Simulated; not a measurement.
# AgNCu3, r2SCAN: a self-consistent calculation at fixed positions

Program: an electronic-structure code (development build), plane waves with its own PAW datasets. The cell is a known structure type with other elements put in, at an estimated volume. It was generated, and needn't be a real material.

## Input

Lengths are in Å, energies in eV and positions fractional. Keys for the starting density, mixing and convergence are left out.

```yaml
crystal:
  lattice:
    - [4.02806021, 0.0, 0.0]
    - [0.0, 4.02806021, 0.0]
    - [0.0, 0.0, 4.02806021]
  atoms:
    - { symbol: Ag, position: [0.0, 0.0, 0.0] }
    - { symbol: "N", position: [0.5, 0.5, 0.5] }
    - { symbol: Cu, position: [0.0, 0.5, 0.5] }
    - { symbol: Cu, position: [0.5, 0.0, 0.5] }
    - { symbol: Cu, position: [0.5, 0.5, 0.0] }
kpoints:
  mp_grid: { grid: [5, 5, 5], shift: [0.0, 0.0, 0.0] }
magnetization:
  spin_polarized: false
scf:
  occupations: { method: gaussian, width: 0.1695 }
  lower_state_search: "off"
hamiltonian:
  pseudopotentials: { kind: paw }
  xc: r2scan
basis:
  ecutwfc: 500
```

## Result

- Free energy: -27881.1967 eV per cell, -5576.2393 eV per atom (its zero depends on the PAW datasets)
- Energy extrapolated to zero smearing: -27881.1852 eV per cell
- Valence electrons: 81
- k-points at the start of the run: 10
- Spin: not polarised

Electrons near each atom are the smooth valence density's integral over a sphere (radii in Å: Ag 1.40, N 1.02, Cu 1.40). The spheres may overlap, only waves up to 11 Å⁻¹ are summed, and the values aren't ionic charges.

| Atom | Electrons |
|---|---|
| Ag 1 | 18.00 |
| N 2 | 4.84 |
| Cu 3 | 18.57 |
| Cu 4 | 18.57 |
| Cu 5 | 18.57 |

Long-wave Fourier components of the smooth valence density, as its integral over the cell times exp(-iG·r), in electrons:

| h k l | d, Å | Re | Im |
|---|---|---|---|
| 0 0 1 | 4.028 | -5.22 | 0.00 |
| 0 1 0 | 4.028 | -5.22 | 0.00 |
| 1 0 0 | 4.028 | -5.22 | 0.00 |
| 0 1 1 | 2.848 | 1.14 | 0.00 |
| 0 1 -1 | 2.848 | 1.14 | 0.00 |
| 1 0 1 | 2.848 | 1.14 | 0.00 |
| 1 0 -1 | 2.848 | 1.14 | 0.00 |
| 1 1 0 | 2.848 | 1.14 | 0.00 |
| 1 -1 0 | 2.848 | 1.14 | 0.00 |
| 1 1 1 | 2.326 | 45.5 | 0.00 |
| 1 1 -1 | 2.326 | 45.5 | 0.00 |
| 1 -1 1 | 2.326 | 45.5 | 0.00 |
| 1 -1 -1 | 2.326 | 45.5 | 0.00 |
| 0 0 2 | 2.014 | 44.9 | 0.00 |

This state isn't known to be the ground state.
